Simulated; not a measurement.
# ZrGaO3, r2SCAN: a self-consistent calculation at fixed positions

Program: an electronic-structure code (development build), plane waves with its own PAW datasets. The cell is a known structure type with other elements put in, at an estimated volume, with no exact symmetry. It was generated, and needn't be a real material.

## Input

Lengths are in Å, energies in eV and positions fractional. Keys for the starting density, mixing and convergence are left out.

```yaml
crystal:
  lattice:
    - [4.03910521, 0.01329112, 0.01132237]
    - [0.01329112, 3.83591806, 0.05246614]
    - [0.01132237, 0.05246614, 4.06758042]
  atoms:
    - { symbol: Zr, position: [0.9932, 0.998218, 0.999042] }
    - { symbol: Ga, position: [0.49508, 0.497848, 0.481582] }
    - { symbol: O, position: [0.501915, 0.502032, 0.98895] }
    - { symbol: O, position: [0.991167, 0.50218, 0.503324] }
    - { symbol: O, position: [0.515291, 0.002596, 0.500776] }
kpoints:
  mp_grid: { grid: [5, 5, 5], shift: [0.0, 0.0, 0.0] }
magnetization:
  spin_polarized: false
scf:
  occupations: { method: cold, width: 0.0824 }
  lower_state_search: "off"
hamiltonian:
  pseudopotentials: { kind: paw }
  xc: r2scan
basis:
  ecutwfc: 500
```

## Result

- Free energy: -9692.1625 eV per cell, -1938.4325 eV per atom (its zero depends on the PAW datasets)
- Energy extrapolated to zero smearing: -9692.1633 eV per cell
- Valence electrons: 43
- k-points at the start of the run: 63
- Spin: not polarised

Electrons near each atom are the smooth valence density's integral over a sphere (radii in Å: Zr 1.40, Ga 1.40, O 0.95). The spheres may overlap, only waves up to 11 Å⁻¹ are summed, and the values aren't ionic charges.

| Atom | Electrons |
|---|---|
| Zr 1 | 9.40 |
| Ga 2 | 12.86 |
| O 3 | 5.66 |
| O 4 | 5.67 |
| O 5 | 5.71 |

Long-wave Fourier components of the smooth valence density, as its integral over the cell times exp(-iG·r), in electrons:

| h k l | d, Å | Re | Im |
|---|---|---|---|
| 0 0 1 | 4.066 | -7.82 | -0.64 |
| 1 0 0 | 4.039 | -7.86 | 0.87 |
| 0 1 0 | 3.835 | -7.87 | 0.00 |
| 1 0 1 | 2.873 | 9.76 | 0.72 |
| 1 0 -1 | 2.858 | 9.81 | -0.92 |
| 0 1 1 | 2.828 | 9.63 | 0.92 |
| 1 1 0 | 2.790 | 9.61 | 0.89 |
| 1 -1 0 | 2.772 | 9.57 | 0.38 |
| 0 1 -1 | 2.754 | 9.49 | -0.42 |
| 1 1 1 | 2.326 | 7.34 | -1.19 |
| 1 -1 -1 | 2.307 | 7.17 | 0.68 |
| 1 1 -1 | 2.276 | 6.96 | 0.25 |
| 1 -1 1 | 2.274 | 7.01 | -0.75 |
| 0 0 2 | 2.033 | 19.5 | 1.95 |

This state isn't known to be the ground state.
